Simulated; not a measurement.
# Br8Pr4, r2SCAN +U: a self-consistent calculation at fixed positions

Program: an electronic-structure code (development build), plane waves with its own PAW datasets. The cell is a known structure type with other elements put in, then strained and with its atoms displaced. It was generated, and needn't be a real material.

## Input

Lengths are in Å, energies in eV and positions fractional. Keys for the starting density, mixing and convergence are left out.

```yaml
crystal:
  lattice:
    - [-0.055295, 5.805668, 5.996329]
    - [5.59364, -0.052885, 5.993919]
    - [5.780066, 5.989684, -0.239311]
  atoms:
    - { symbol: Br, position: [0.648236, 0.623625, 0.619233] }
    - { symbol: Br, position: [0.093564, 0.613549, 0.640443] }
    - { symbol: Br, position: [0.652607, 0.616728, 0.0979] }
    - { symbol: Br, position: [0.631294, 0.122205, 0.616781] }
    - { symbol: Pr, position: [0.35665, 0.342778, 0.373375] }
    - { symbol: Pr, position: [0.91269, 0.370844, 0.370414] }
    - { symbol: Pr, position: [0.396979, 0.353689, 0.88528] }
    - { symbol: Pr, position: [0.36908, 0.916904, 0.350452] }
    - { symbol: Br, position: [0.126763, 0.09636, 0.137841] }
    - { symbol: Br, position: [0.652686, 0.091358, 0.139171] }
    - { symbol: Br, position: [0.102118, 0.108846, 0.653076] }
    - { symbol: Br, position: [0.102264, 0.681632, 0.110846] }
kpoints:
  mp_grid: { grid: [3, 3, 3], shift: [0.0, 0.0, 0.0] }
magnetization:
  spin_polarized: false
scf:
  occupations: { method: fermi_dirac }
hamiltonian:
  pseudopotentials: { kind: paw }
  xc: r2scan
  hubbard: { projectors: atomic, sites: [{ species: Pr, l: f, u_eff: 6.7 }] }
basis:
  ecutwfc: 500
```

## Result

- Free energy: -50149.5314 eV per cell, -4179.1276 eV per atom (its zero depends on the PAW datasets)
- Energy extrapolated to zero smearing: -50149.4282 eV per cell
- Valence electrons: 108
- k-points at the start of the run: 14
- Spin: not polarised

Electrons near each atom are the smooth valence density's integral over a sphere (radii in Å: Br 1.40, Pr 1.40). The spheres may overlap, only waves up to 11 Å⁻¹ are summed, and the values aren't ionic charges.

| Atom | Electrons |
|---|---|
| Br 1 | 6.12 |
| Br 2 | 6.07 |
| Br 3 | 6.08 |
| Br 4 | 6.14 |
| Pr 5 | 10.36 |
| Pr 6 | 10.34 |
| Pr 7 | 10.26 |
| Pr 8 | 10.40 |
| Br 9 | 6.19 |
| Br 10 | 6.20 |
| Br 11 | 6.18 |
| Br 12 | 6.09 |

Eigenvalues of the Hubbard occupation matrices (for one spin):

- Pr 5 4f: 0.00 0.00 0.01 0.01 0.01 0.02 1.00
- Pr 6 4f: 0.00 0.00 0.01 0.01 0.01 0.02 1.00
- Pr 7 4f: 0.00 0.00 0.00 0.01 0.01 0.01 1.00
- Pr 8 4f: 0.00 0.00 0.01 0.01 0.01 0.02 1.00

Long-wave Fourier components of the smooth valence density, as its integral over the cell times exp(-iG·r), in electrons:

| h k l | d, Å | Re | Im |
|---|---|---|---|
| 0 0 1 | 7.058 | -12.0 | -16.0 |
| 1 0 0 | 6.776 | -8.83 | -12.8 |
| 0 1 0 | 6.763 | -7.21 | -16.6 |
| 1 1 1 | 6.697 | -7.97 | 17.6 |
| 1 1 0 | 6.107 | -7.28 | -0.07 |
| 1 0 1 | 5.920 | -6.09 | 0.34 |
| 0 1 1 | 5.710 | -1.61 | -0.32 |
| 0 1 -1 | 4.335 | 1.24 | 8.04 |
| 1 0 -1 | 4.257 | 1.08 | 1.11 |
| 2 1 1 | 4.171 | 1.97 | -1.59 |
| 1 1 2 | 4.154 | 0.72 | -2.55 |
| 1 2 1 | 4.090 | 2.04 | 1.94 |
| 1 -1 0 | 4.066 | 1.05 | -6.19 |
| 1 1 -1 | 3.740 | 14.8 | 5.74 |

This state isn't known to be the ground state.
